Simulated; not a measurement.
# Zr2O8Cr2, r2SCAN: a self-consistent calculation at fixed positions

Program: an electronic-structure code (development build), plane waves with its own PAW datasets. The cell is a known structure type with other elements put in, at an estimated volume. It was generated, and needn't be a real material.

## Input

Lengths are in Å, energies in eV and positions fractional. Keys for the starting density, mixing and convergence are left out.

```yaml
crystal:
  lattice:
    - [0.0, 4.670324, 0.0]
    - [4.670324, 0.0, 0.0]
    - [2.335162, 2.335162, -5.062876]
  atoms:
    - { symbol: Zr, position: [0.5, 0.5, 0.0] }
    - { symbol: Zr, position: [0.25, 0.75, 0.5] }
    - { symbol: O, position: [0.2548, 0.3486, 0.8356] }
    - { symbol: O, position: [0.0986, 0.1596, 0.3356] }
    - { symbol: O, position: [0.9096, 0.8158, 0.8356] }
    - { symbol: O, position: [0.5658, 0.5048, 0.3356] }
    - { symbol: O, position: [0.4952, 0.9014, 0.6644] }
    - { symbol: O, position: [0.6514, 0.0904, 0.1644] }
    - { symbol: O, position: [0.8404, 0.4342, 0.6644] }
    - { symbol: O, position: [0.1842, 0.7452, 0.1644] }
    - { symbol: Cr, position: [0.0, 0.0, 0.0] }
    - { symbol: Cr, position: [0.75, 0.25, 0.5] }
kpoints:
  mp_grid: { grid: [4, 4, 4], shift: [0.0, 0.0, 0.5] }
magnetization:
  spin_polarized: false
scf:
  occupations: { method: methfessel_paxton, width: 0.018 }
  lower_state_search: "off"
hamiltonian:
  pseudopotentials: { kind: paw }
  xc: r2scan
basis:
  ecutwfc: 500
```

## Result

- Free energy: -19713.5621 eV per cell, -1642.7968 eV per atom (its zero depends on the PAW datasets)
- Energy extrapolated to zero smearing: -19713.5619 eV per cell
- Valence electrons: 100
- k-points at the start of the run: 12
- Spin: not polarised

Electrons near each atom are the smooth valence density's integral over a sphere (radii in Å: Zr 1.40, O 0.95, Cr 1.40). The spheres may overlap, only waves up to 11 Å⁻¹ are summed, and the values aren't ionic charges.

| Atom | Electrons |
|---|---|
| Zr 1 | 10.65 |
| Zr 2 | 10.65 |
| O 3 | 5.93 |
| O 4 | 5.93 |
| O 5 | 5.93 |
| O 6 | 5.93 |
| O 7 | 5.93 |
| O 8 | 5.93 |
| O 9 | 5.93 |
| O 10 | 5.93 |
| Cr 11 | 16.18 |
| Cr 12 | 16.18 |

Long-wave Fourier components of the smooth valence density, as its integral over the cell times exp(-iG·r), in electrons:

| h k l | d, Å | Re | Im |
|---|---|---|---|
| 0 1 0 | 4.241 | 3.44 | -3.44 |
| 0 1 1 | 4.241 | 3.44 | 3.44 |
| 1 0 0 | 4.241 | 3.44 | 3.44 |
| 1 0 1 | 4.241 | 3.44 | -3.44 |
| 1 1 0 | 2.766 | 27.3 | 0.00 |
| 1 1 2 | 2.766 | 27.3 | 0.00 |
| 1 -1 1 | 2.766 | 27.3 | 0.00 |
| 1 -1 -1 | 2.766 | 27.3 | 0.00 |
| 0 1 2 | 2.736 | 8.31 | -8.31 |
| 0 1 -1 | 2.736 | 8.31 | 8.31 |
| 1 0 2 | 2.736 | 8.31 | 8.31 |
| 1 0 -1 | 2.736 | 8.31 | -8.31 |
| 0 0 2 | 2.531 | 10.7 | 0.00 |
| 0 2 1 | 2.335 | 1.02 | 0.00 |

This state isn't known to be the ground state.
